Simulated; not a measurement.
# S8Ge8, PBE: a self-consistent calculation at fixed positions

Program: an electronic-structure code (development build), plane waves with its own PAW datasets. The cell is a known structure type with other elements put in, then strained and with its atoms displaced. It was generated, and needn't be a real material.

## Input

Lengths are in Å, energies in eV and positions fractional. Keys for the starting density, mixing and convergence are left out.

```yaml
crystal:
  lattice:
    - [4.896849, 4.492365, 0.01052]
    - [4.836208, -4.426871, 0.062663]
    - [1.84695, 0.062039, -8.633996]
  atoms:
    - { symbol: S, position: [0.540971, 0.457849, 0.248632] }
    - { symbol: S, position: [0.467711, 0.538348, 0.748098] }
    - { symbol: Ge, position: [0.535312, 0.772398, 0.120911] }
    - { symbol: Ge, position: [0.234946, 0.463038, 0.368398] }
    - { symbol: Ge, position: [0.460236, 0.243762, 0.872256] }
    - { symbol: Ge, position: [0.761481, 0.530096, 0.626601] }
    - { symbol: S, position: [0.047571, 0.951538, 0.258998] }
    - { symbol: S, position: [0.941262, 0.051534, 0.750142] }
    - { symbol: S, position: [0.493679, 0.901293, 0.335398] }
    - { symbol: S, position: [0.101404, 0.509499, 0.167379] }
    - { symbol: S, position: [0.505499, 0.096027, 0.66963] }
    - { symbol: S, position: [0.896788, 0.49116, 0.826187] }
    - { symbol: Ge, position: [0.201419, 0.786423, 0.438702] }
    - { symbol: Ge, position: [0.204894, 0.794837, 0.070638] }
    - { symbol: Ge, position: [0.803391, 0.204184, 0.570183] }
    - { symbol: Ge, position: [0.792633, 0.198694, 0.93538] }
kpoints:
  mp_grid: { grid: [3, 3, 2], shift: [0.5, 0.0, 0.5] }
magnetization:
  spin_polarized: false
scf:
  occupations: { method: fermi_dirac }
  lower_state_search: "off"
hamiltonian:
  pseudopotentials: { kind: paw }
  xc: pbe
basis:
  ecutwfc: 420
```

## Result

- Free energy: -41567.6497 eV per cell, -2597.9781 eV per atom (its zero depends on the PAW datasets)
- Energy extrapolated to zero smearing: -41567.4265 eV per cell
- Valence electrons: 160
- k-points at the start of the run: 9
- Spin: not polarised

Electrons near each atom are the smooth valence density's integral over a sphere (radii in Å: S 1.32, Ge 1.40). The spheres may overlap, only waves up to 11 Å⁻¹ are summed, and the values aren't ionic charges.

| Atom | Electrons |
|---|---|
| S 1 | 5.45 |
| S 2 | 5.64 |
| Ge 3 | 13.30 |
| Ge 4 | 13.50 |
| Ge 5 | 13.48 |
| Ge 6 | 13.62 |
| S 7 | 5.49 |
| S 8 | 5.66 |
| S 9 | 5.46 |
| S 10 | 5.63 |
| S 11 | 5.49 |
| S 12 | 5.57 |
| Ge 13 | 13.36 |
| Ge 14 | 13.46 |
| Ge 15 | 13.50 |
| Ge 16 | 13.41 |

Long-wave Fourier components of the smooth valence density, as its integral over the cell times exp(-iG·r), in electrons:

| h k l | d, Å | Re | Im |
|---|---|---|---|
| 0 0 1 | 8.647 | -0.09 | 0.53 |
| 1 0 0 | 6.548 | -9.96 | 0.25 |
| 0 1 0 | 6.478 | -10.4 | -0.43 |
| 1 0 1 | 5.634 | -50.1 | -0.37 |
| 0 1 1 | 5.537 | 48.5 | -0.29 |
| 0 1 -1 | 4.891 | -26.4 | 0.09 |
| 1 0 -1 | 4.886 | 26.2 | 0.73 |
| 1 1 0 | 4.766 | 36.2 | 1.05 |
| 1 1 1 | 4.583 | 0.60 | 1.84 |
| 1 -1 0 | 4.459 | -32.1 | 1.25 |
| 0 0 2 | 4.324 | 4.62 | -1.21 |
| 1 -1 1 | 3.982 | 20.8 | 1.30 |
| 1 -1 -1 | 3.945 | -20.0 | -0.29 |
| 1 0 2 | 3.880 | 31.6 | -0.18 |

This state isn't known to be the ground state.
